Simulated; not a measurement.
# O3FeNd, PBE with spin-orbit coupling: a self-consistent calculation at fixed positions

Program: an electronic-structure code (development build), plane waves with its own PAW datasets. The cell is a known structure type with other elements put in, at an estimated volume. It was generated, and needn't be a real material.

## Input

Lengths are in Å, energies in eV and positions fractional. Keys for the starting density, mixing and convergence are left out.

```yaml
crystal:
  lattice:
    - [3.813755, 0.0, 0.0]
    - [0.0, 3.813755, 0.0]
    - [0.0, 0.0, 3.813755]
  atoms:
    - { symbol: O, position: [0.5, 0.5, 0.0] }
    - { symbol: O, position: [0.0, 0.5, 0.5] }
    - { symbol: O, position: [0.5, 0.0, 0.5] }
    - { symbol: Fe, position: [0.5, 0.5, 0.5], spin: 4, spin_axis: [0.0, 0.0, 1.0] }
    - { symbol: Nd, position: [0.0, 0.0, 0.0], spin: -3, spin_axis: [0.0, 0.0, 1.0] }
kpoints:
  mp_grid: { grid: [5, 5, 5], shift: [0.5, 0.5, 0.5] }
magnetization:
  noncollinear: true
  spin_orbit: true
scf:
  occupations: { method: fermi_dirac }
hamiltonian:
  pseudopotentials: { kind: paw_fr }
  xc: pbe
basis:
  ecutwfc: 420
```

## Result

- Free energy: -13525.0917 eV per cell, -2705.0183 eV per atom (its zero depends on the PAW datasets)
- Energy extrapolated to zero smearing: -13524.9898 eV per cell
- Valence electrons: 48
- k-points at the start of the run: 18
- Spin: spinor wavefunctions
- Total spin moment of the cell: about (0.0, 0.0, -0.1) μB

Electrons near each atom are the smooth valence density's integral over a sphere (radii in Å: O 0.95, Fe 1.40, Nd 1.40). The spheres may overlap, only waves up to 11 Å⁻¹ are summed, and the values aren't ionic charges. The spin moments are the program's own, under a smooth weight round each atom that overlaps its neighbours', so an atom can show some of a neighbour's spin and they needn't add up to the total.

| Atom | Electrons | Spin moment (x, y, z), μB |
|---|---|---|
| O 1 | 5.72 | 0.00, 0.00, 0.36 |
| O 2 | 5.72 | 0.00, 0.00, 0.37 |
| O 3 | 5.72 | 0.00, 0.00, 0.37 |
| Fe 4 | 16.97 | 0.00, 0.00, 2.60 |
| Nd 5 | 11.45 | 0.00, 0.00, -2.91 |

Long-wave Fourier components of the smooth valence density, as the integral over the cell of the density times exp(-iG·r), in electrons:

| h k l | d, Å | Re | Im |
|---|---|---|---|
| 0 0 1 | 3.814 | -9.25 | 0.00 |
| 0 1 0 | 3.814 | -9.25 | 0.00 |
| 1 0 0 | 3.814 | -9.25 | 0.00 |
| 0 1 1 | 2.697 | 12.1 | 0.00 |
| 0 1 -1 | 2.697 | 12.1 | 0.00 |
| 1 0 1 | 2.697 | 12.1 | 0.00 |
| 1 0 -1 | 2.697 | 12.1 | 0.00 |
| 1 1 0 | 2.697 | 12.1 | 0.00 |
| 1 -1 0 | 2.697 | 12.1 | 0.00 |
| 1 1 1 | 2.202 | 5.17 | 0.00 |
| 1 1 -1 | 2.202 | 5.17 | 0.00 |
| 1 -1 1 | 2.202 | 5.17 | 0.00 |
| 1 -1 -1 | 2.202 | 5.17 | 0.00 |
| 0 0 2 | 1.907 | 19.2 | 0.00 |

A later search on this cell and these settings reached a state 3.6 meV per atom lower, so the state above isn't the ground state. An open f shell has many self-consistent states, and a run often ends in a higher one.
